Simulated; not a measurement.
# SnTl2Cl6, r2SCAN: a self-consistent calculation at fixed positions

Program: an electronic-structure code (development build), plane waves with its own PAW datasets. The cell is strained, with displaced atoms. It was generated, and needn't be a real material.

## Input

Lengths are in Å, energies in eV and positions fractional. Keys for the starting density, mixing and convergence are left out.

```yaml
crystal:
  lattice:
    - [-0.038604, 4.998883, 5.17979]
    - [5.152733, -0.021121, 5.162306]
    - [5.005088, 4.833755, 0.126524]
  atoms:
    - { symbol: Sn, position: [0.035462, 0.995589, 0.967424] }
    - { symbol: Tl, position: [0.228368, 0.262161, 0.252358] }
    - { symbol: Tl, position: [0.72674, 0.722676, 0.787912] }
    - { symbol: Cl, position: [0.743144, 0.253149, 0.255831] }
    - { symbol: Cl, position: [0.214921, 0.82285, 0.204379] }
    - { symbol: Cl, position: [0.272794, 0.741233, 0.755926] }
    - { symbol: Cl, position: [0.825137, 0.247283, 0.646087] }
    - { symbol: Cl, position: [0.177101, 0.2503, 0.810703] }
    - { symbol: Cl, position: [0.770171, 0.758546, 0.208946] }
kpoints:
  mp_grid: { grid: [3, 3, 3], shift: [0.0, 0.0, 0.0] }
magnetization:
  spin_polarized: false
scf:
  occupations: { method: tetrahedron }
  lower_state_search: "off"
hamiltonian:
  pseudopotentials: { kind: paw }
  xc: r2scan
basis:
  ecutwfc: 500
```

## Result

- Free energy: -35465.1954 eV per cell, -3940.5773 eV per atom (its zero depends on the PAW datasets)
- Valence electrons: 82
- k-points at the start of the run: 14
- Spin: not polarised

Electrons near each atom are the smooth valence density's integral over a sphere (radii in Å: Sn 1.40, Tl 1.40, Cl 1.28). The spheres may overlap, only waves up to 11 Å⁻¹ are summed, and the values aren't ionic charges.

| Atom | Electrons |
|---|---|
| Sn 1 | 12.75 |
| Tl 2 | 11.11 |
| Tl 3 | 11.09 |
| Cl 4 | 6.19 |
| Cl 5 | 6.48 |
| Cl 6 | 6.25 |
| Cl 7 | 6.20 |
| Cl 8 | 6.46 |
| Cl 9 | 6.18 |

Long-wave Fourier components of the smooth valence density, as its integral over the cell times exp(-iG·r), in electrons:

| h k l | d, Å | Re | Im |
|---|---|---|---|
| 1 0 0 | 5.910 | 17.4 | -2.27 |
| 0 1 0 | 5.878 | 11.5 | -0.55 |
| 1 1 1 | 5.844 | 11.7 | 0.01 |
| 0 0 1 | 5.652 | 15.2 | 0.74 |
| 1 1 0 | 5.105 | 2.32 | -11.4 |
| 0 1 1 | 5.095 | -0.12 | 5.92 |
| 1 0 1 | 4.923 | 2.76 | -3.92 |
| 1 2 1 | 3.647 | 16.0 | 1.34 |
| 1 -1 0 | 3.609 | 17.4 | 0.68 |
| 2 1 1 | 3.597 | 17.0 | -1.71 |
| 1 0 -1 | 3.567 | 14.5 | -5.28 |
| 0 1 -1 | 3.493 | 18.1 | 6.65 |
| 1 1 2 | 3.475 | 17.3 | -2.66 |
| 0 2 1 | 3.106 | 13.0 | 2.39 |

This state isn't known to be the ground state.
